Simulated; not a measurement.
# Mo2Si8Os6, r2SCAN: a self-consistent calculation at fixed positions

Program: an electronic-structure code (development build), plane waves with its own PAW datasets. The cell is a known structure type with other elements put in, then strained and with its atoms displaced. It was generated, and needn't be a real material.

## Input

Lengths are in Å, energies in eV and positions fractional. Keys for the starting density, mixing and convergence are left out.

```yaml
crystal:
  lattice:
    - [3.26474, -0.01529, -0.031162]
    - [1.663494, -6.68431, -0.035537]
    - [0.104394, -0.032842, -10.97793]
  atoms:
    - { symbol: Mo, position: [0.509097, 0.997956, 0.997689] }
    - { symbol: Mo, position: [0.494054, 0.001975, 0.499873] }
    - { symbol: Si, position: [0.163553, 0.689258, 0.890558] }
    - { symbol: Si, position: [0.838465, 0.308143, 0.390976] }
    - { symbol: Si, position: [0.847725, 0.309792, 0.109913] }
    - { symbol: Si, position: [0.154277, 0.689072, 0.60544] }
    - { symbol: Si, position: [0.370134, 0.246469, 0.751768] }
    - { symbol: Si, position: [0.610525, 0.758656, 0.249701] }
    - { symbol: Os, position: [0.014416, 0.969102, 0.749096] }
    - { symbol: Os, position: [0.986671, 0.032409, 0.249244] }
    - { symbol: Si, position: [0.659472, 0.689557, 0.747203] }
    - { symbol: Si, position: [0.344659, 0.310974, 0.247439] }
    - { symbol: Os, position: [0.20105, 0.604237, 0.395626] }
    - { symbol: Os, position: [0.812802, 0.398246, 0.895584] }
    - { symbol: Os, position: [0.798275, 0.407784, 0.604564] }
    - { symbol: Os, position: [0.205482, 0.592329, 0.107551] }
kpoints:
  mp_grid: { grid: [6, 3, 2], shift: [0.0, 0.0, 0.5] }
magnetization:
  spin_polarized: false
scf:
  occupations: { method: fermi_dirac }
  lower_state_search: "off"
hamiltonian:
  pseudopotentials: { kind: paw }
  xc: r2scan
basis:
  ecutwfc: 500
```

## Result

- Free energy: -83428.8674 eV per cell, -5214.3042 eV per atom (its zero depends on the PAW datasets)
- Energy extrapolated to zero smearing: -83428.6625 eV per cell
- Valence electrons: 156
- k-points at the start of the run: 18
- Spin: not polarised

Electrons near each atom are the smooth valence density's integral over a sphere (radii in Å: Mo 1.40, Si 1.40, Os 1.40). The spheres may overlap, only waves up to 11 Å⁻¹ are summed, and the values aren't ionic charges.

| Atom | Electrons |
|---|---|
| Mo 1 | 12.23 |
| Mo 2 | 12.24 |
| Si 3 | 4.12 |
| Si 4 | 4.11 |
| Si 5 | 4.27 |
| Si 6 | 4.24 |
| Si 7 | 3.88 |
| Si 8 | 3.90 |
| Os 9 | 15.10 |
| Os 10 | 15.15 |
| Si 11 | 4.49 |
| Si 12 | 4.55 |
| Os 13 | 15.00 |
| Os 14 | 15.01 |
| Os 15 | 15.03 |
| Os 16 | 15.04 |

Long-wave Fourier components of the smooth valence density, as its integral over the cell times exp(-iG·r), in electrons:

| h k l | d, Å | Re | Im |
|---|---|---|---|
| 0 0 1 | 10.976 | -0.22 | -0.12 |
| 0 1 0 | 6.676 | -0.66 | 0.03 |
| 0 1 1 | 5.719 | 7.57 | -0.99 |
| 0 1 -1 | 5.689 | -7.52 | -1.33 |
| 0 0 2 | 5.488 | 0.80 | -0.18 |
| 0 1 2 | 4.252 | -11.9 | 1.17 |
| 0 1 -2 | 4.228 | -11.8 | -1.13 |
| 0 0 3 | 3.659 | -0.77 | 0.71 |
| 0 2 0 | 3.338 | 40.2 | -0.21 |
| 0 1 3 | 3.216 | 20.5 | 0.52 |
| 0 1 -3 | 3.201 | -19.3 | 0.43 |
| 0 2 1 | 3.199 | -25.7 | 1.63 |
| 0 2 -1 | 3.189 | 26.0 | 0.93 |
| 1 1 0 | 3.178 | 13.8 | -0.44 |

This state isn't known to be the ground state.
